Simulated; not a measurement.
# GaKO2, r2SCAN: a self-consistent calculation at fixed positions

Program: an electronic-structure code (development build), plane waves with its own PAW datasets. The cell is a known structure type with other elements put in, at an estimated volume, with no exact symmetry. It was generated, and needn't be a real material.

## Input

Lengths are in Å, energies in eV and positions fractional. Keys for the starting density, mixing and convergence are left out.

```yaml
crystal:
  lattice:
    - [3.32954757, -0.03872973, -0.04111843]
    - [-1.69831484, 2.8938178, 0.01856256]
    - [-1.75089254, 0.97331351, 6.08496168]
  atoms:
    - { symbol: Ga, position: [0.49889, 0.492222, 0.501668] }
    - { symbol: K, position: [0.988931, 0.986189, 0.991988] }
    - { symbol: O, position: [0.22276, 0.765539, 0.66849] }
    - { symbol: O, position: [0.77603, 0.235636, 0.332399] }
kpoints:
  mp_grid: { grid: [6, 6, 3], shift: [0.5, 0.5, 0.0] }
magnetization:
  spin_polarized: false
scf:
  occupations: { method: cold, width: 0.1269 }
  lower_state_search: "off"
hamiltonian:
  pseudopotentials: { kind: paw }
  xc: r2scan
basis:
  ecutwfc: 500
```

## Result

- Free energy: -6471.5715 eV per cell, -1617.8929 eV per atom (its zero depends on the PAW datasets)
- Energy extrapolated to zero smearing: -6471.5715 eV per cell
- Valence electrons: 34
- k-points at the start of the run: 54
- Spin: not polarised

Electrons near each atom are the smooth valence density's integral over a sphere (radii in Å: Ga 1.40, K 1.40, O 0.95). The spheres may overlap, only waves up to 11 Å⁻¹ are summed, and the values aren't ionic charges.

| Atom | Electrons |
|---|---|
| Ga 1 | 11.89 |
| K 2 | 7.91 |
| O 3 | 5.63 |
| O 4 | 5.62 |

Long-wave Fourier components of the smooth valence density, as the integral over the cell of the density times exp(-iG·r), in electrons:

| h k l | d, Å | Re | Im |
|---|---|---|---|
| 0 0 1 | 6.064 | -9.68 | 0.50 |
| 0 0 2 | 3.032 | 9.26 | 0.35 |
| 1 -1 -1 | 2.882 | -1.66 | -0.03 |
| 0 1 0 | 2.840 | -3.07 | 0.00 |
| 1 0 0 | 2.808 | -2.45 | 0.27 |
| 1 -1 0 | 2.755 | 4.92 | -0.50 |
| 0 1 1 | 2.739 | 5.32 | 1.01 |
| 1 0 -1 | 2.738 | 5.13 | 0.18 |
| 1 -1 -2 | 2.474 | 17.8 | -0.58 |
| 0 1 -1 | 2.431 | 18.3 | 0.61 |
| 1 0 1 | 2.392 | 17.7 | 0.45 |
| 1 0 -2 | 2.269 | 1.32 | -0.27 |
| 0 1 2 | 2.253 | 1.53 | 0.40 |
| 1 -1 1 | 2.250 | 0.86 | 0.54 |

This state isn't known to be the ground state.
